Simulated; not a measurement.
# BBrPd3, r2SCAN: a self-consistent calculation at fixed positions

Program: an electronic-structure code (development build), plane waves with its own PAW datasets. The cell is a known structure type with other elements put in, at an estimated volume. It was generated, and needn't be a real material.

## Input

Lengths are in Å, energies in eV and positions fractional. Keys for the starting density, mixing and convergence are left out.

```yaml
crystal:
  lattice:
    - [4.18430061, 0.0, 0.0]
    - [0.0, 4.18430061, 0.0]
    - [0.0, 0.0, 4.18430061]
  atoms:
    - { symbol: B, position: [0.5, 0.5, 0.5] }
    - { symbol: Br, position: [0.0, 0.0, 0.0] }
    - { symbol: Pd, position: [0.0, 0.5, 0.5] }
    - { symbol: Pd, position: [0.5, 0.0, 0.5] }
    - { symbol: Pd, position: [0.5, 0.5, 0.0] }
kpoints:
  mp_grid: { grid: [4, 4, 4], shift: [0.5, 0.5, 0.5] }
magnetization:
  spin_polarized: false
scf:
  occupations: { method: fermi_dirac, width: 0.137 }
  lower_state_search: "off"
hamiltonian:
  pseudopotentials: { kind: paw }
  xc: r2scan
basis:
  ecutwfc: 500
```

## Result

- Free energy: -23906.2587 eV per cell, -4781.2517 eV per atom (its zero depends on the PAW datasets)
- Energy extrapolated to zero smearing: -23906.2002 eV per cell
- Valence electrons: 64
- k-points at the start of the run: 4
- Spin: not polarised

Electrons near each atom are the smooth valence density's integral over a sphere (radii in Å: B 1.15, Br 1.40, Pd 1.40). The spheres may overlap, only waves up to 11 Å⁻¹ are summed, and the values aren't ionic charges.

| Atom | Electrons |
|---|---|
| B 1 | 3.33 |
| Br 2 | 6.07 |
| Pd 3 | 17.46 |
| Pd 4 | 17.46 |
| Pd 5 | 17.46 |

Long-wave Fourier components of the smooth valence density, as its integral over the cell times exp(-iG·r), in electrons:

| h k l | d, Å | Re | Im |
|---|---|---|---|
| 0 0 1 | 4.184 | -11.8 | 0.00 |
| 0 1 0 | 4.184 | -11.8 | 0.00 |
| 1 0 0 | 4.184 | -11.8 | 0.00 |
| 0 1 1 | 2.959 | -7.47 | 0.00 |
| 0 1 -1 | 2.959 | -7.47 | 0.00 |
| 1 0 1 | 2.959 | -7.47 | 0.00 |
| 1 0 -1 | 2.959 | -7.47 | 0.00 |
| 1 1 0 | 2.959 | -7.47 | 0.00 |
| 1 -1 0 | 2.959 | -7.47 | 0.00 |
| 1 1 1 | 2.416 | 29.3 | 0.00 |
| 1 1 -1 | 2.416 | 29.3 | 0.00 |
| 1 -1 1 | 2.416 | 29.3 | 0.00 |
| 1 -1 -1 | 2.416 | 29.3 | 0.00 |
| 0 0 2 | 2.092 | 25.3 | 0.00 |

This state isn't known to be the ground state.
